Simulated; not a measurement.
# IrCd2Na3O6, PBE: a self-consistent calculation at fixed positions

Program: an electronic-structure code (development build), plane waves with its own PAW datasets. The cell is strained, with displaced atoms. It was generated, and needn't be a real material.

## Input

Lengths are in Å, energies in eV and positions fractional. Keys for the starting density, mixing and convergence are left out.

```yaml
crystal:
  lattice:
    - [2.818388, 4.867836, -0.046694]
    - [2.862812, -4.893552, -0.008282]
    - [1.999242, 0.012182, -5.434488]
  atoms:
    - { symbol: Ir, position: [0.044887, 0.039231, 0.987733] }
    - { symbol: Cd, position: [0.710761, 0.396758, 0.95982] }
    - { symbol: Cd, position: [0.366554, 0.645636, 0.955675] }
    - { symbol: Na, position: [0.516485, 0.507523, 0.516877] }
    - { symbol: Na, position: [0.801193, 0.144216, 0.469125] }
    - { symbol: Na, position: [0.153797, 0.779329, 0.500418] }
    - { symbol: O, position: [0.677412, 0.946793, 0.209728] }
    - { symbol: O, position: [0.068878, 0.386579, 0.78596] }
    - { symbol: O, position: [0.352355, 0.075493, 0.792727] }
    - { symbol: O, position: [0.96842, 0.687595, 0.191076] }
    - { symbol: O, position: [0.764113, 0.751283, 0.829133] }
    - { symbol: O, position: [0.211049, 0.193046, 0.215364] }
kpoints:
  mp_grid: { grid: [4, 4, 4], shift: [0.5, 0.0, 0.0] }
magnetization:
  spin_polarized: false
scf:
  occupations: { method: fermi_dirac }
  lower_state_search: "off"
hamiltonian:
  pseudopotentials: { kind: paw }
  xc: pbe
basis:
  ecutwfc: 420
```

## Result

- Free energy: -36303.7963 eV per cell, -3025.3164 eV per atom (its zero depends on the PAW datasets)
- Energy extrapolated to zero smearing: -36303.6898 eV per cell
- Valence electrons: 120
- k-points at the start of the run: 32
- Spin: not polarised

Electrons near each atom are the smooth valence density's integral over a sphere (radii in Å: Ir 1.40, Cd 1.40, Na 1.40, O 0.95). The spheres may overlap, only waves up to 11 Å⁻¹ are summed, and the values aren't ionic charges.

| Atom | Electrons |
|---|---|
| Ir 1 | 17.08 |
| Cd 2 | 19.19 |
| Cd 3 | 19.03 |
| Na 4 | 8.43 |
| Na 5 | 8.50 |
| Na 6 | 8.44 |
| O 7 | 5.65 |
| O 8 | 5.71 |
| O 9 | 5.77 |
| O 10 | 5.68 |
| O 11 | 5.83 |
| O 12 | 5.71 |

Long-wave Fourier components of the smooth valence density, as its integral over the cell times exp(-iG·r), in electrons:

| h k l | d, Å | Re | Im |
|---|---|---|---|
| 0 0 1 | 5.415 | 33.8 | 9.05 |
| 1 -1 0 | 4.880 | 7.71 | -0.24 |
| 0 1 0 | 4.689 | -6.43 | 2.98 |
| 1 0 0 | 4.644 | 3.03 | 1.35 |
| 0 1 1 | 4.254 | -6.45 | -10.7 |
| 1 0 1 | 4.244 | 3.82 | -6.08 |
| 1 -1 1 | 3.640 | 7.92 | -2.67 |
| 1 -1 -1 | 3.611 | 6.01 | 0.50 |
| 0 1 -1 | 3.102 | -6.97 | 9.58 |
| 1 0 -1 | 3.080 | -2.89 | 5.33 |
| 1 1 1 | 2.811 | 14.8 | -12.9 |
| 1 -2 0 | 2.789 | 12.1 | 4.60 |
| 2 -1 0 | 2.761 | 7.85 | -10.1 |
| 1 0 2 | 2.743 | -9.16 | -0.92 |

This state isn't known to be the ground state.
